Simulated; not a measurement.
# Zr2, PBE0: a self-consistent calculation at fixed positions

Program: an electronic-structure code (development build), plane waves with its own PAW datasets. The cell matches entry 9008523 of the Crystallography Open Database, at 0.991 times its volume per atom.

## Input

Lengths are in Å, energies in eV and positions fractional. Keys for the starting density, mixing and convergence are left out.

```yaml
crystal:
  lattice:
    - [1.611324, 2.79089, 0.0]
    - [-1.611324, 2.79089, 0.0]
    - [0.0, 0.0, 5.132106]
  atoms:
    - { symbol: Zr, position: [0.33333, 0.33334, 0.25] }
    - { symbol: Zr, position: [0.66666, 0.66667, 0.75] }
kpoints:
  mp_grid: { grid: [4, 4, 2], shift: [0, 0, 0] }
magnetization:
  spin_polarized: false
scf:
  occupations: { method: fermi_dirac, width: 0.0112 }
hamiltonian:
  pseudopotentials: { kind: paw }
  xc: pbe0
basis:
  ecutwfc: 420
```

## Result

The hybrid ran on the mesh above. Its free energy and density were then corrected to a 6×6×4 mesh, by adding the change that a PBE run showed between the two meshes.

- Free energy: -8371.3692 eV per cell, -4185.6846 eV per atom (its zero depends on the PAW datasets)
- Valence electrons: 24
- k-points at the start of the run: 8
- Spin: not polarised

Electrons near each atom are the smooth valence density's integral over a sphere (radii in Å: Zr 1.40). The spheres may overlap, only waves up to 11 Å⁻¹ are summed, and the values aren't ionic charges.

| Atom | Electrons |
|---|---|
| Zr 1 | 10.00 |
| Zr 2 | 10.00 |

Long-wave Fourier components of the smooth valence density, as its integral over the cell times exp(-iG·r), in electrons:

| h k l | d, Å | Re | Im |
|---|---|---|---|
| 0 1 0 | 2.791 | -5.39 | 0.00 |
| 1 0 0 | 2.791 | -5.39 | 0.00 |
| 1 1 0 | 2.791 | -5.39 | 0.00 |
| 0 0 2 | 2.566 | -9.59 | 0.00 |
| 1 0 1 | 2.452 | -7.63 | 0.00 |
| 1 0 -1 | 2.452 | 7.63 | 0.00 |
| 0 1 1 | 2.452 | -7.63 | 0.00 |
| 0 1 -1 | 2.452 | 7.63 | 0.00 |
| 1 1 1 | 2.452 | 7.63 | 0.00 |
| 1 1 -1 | 2.452 | -7.63 | 0.00 |
| 1 0 2 | 1.889 | 2.94 | 0.00 |
| 1 0 -2 | 1.889 | 2.94 | 0.00 |
| 0 1 2 | 1.889 | 2.94 | 0.00 |
| 0 1 -2 | 1.889 | 2.94 | 0.00 |

This state isn't known to be the ground state.
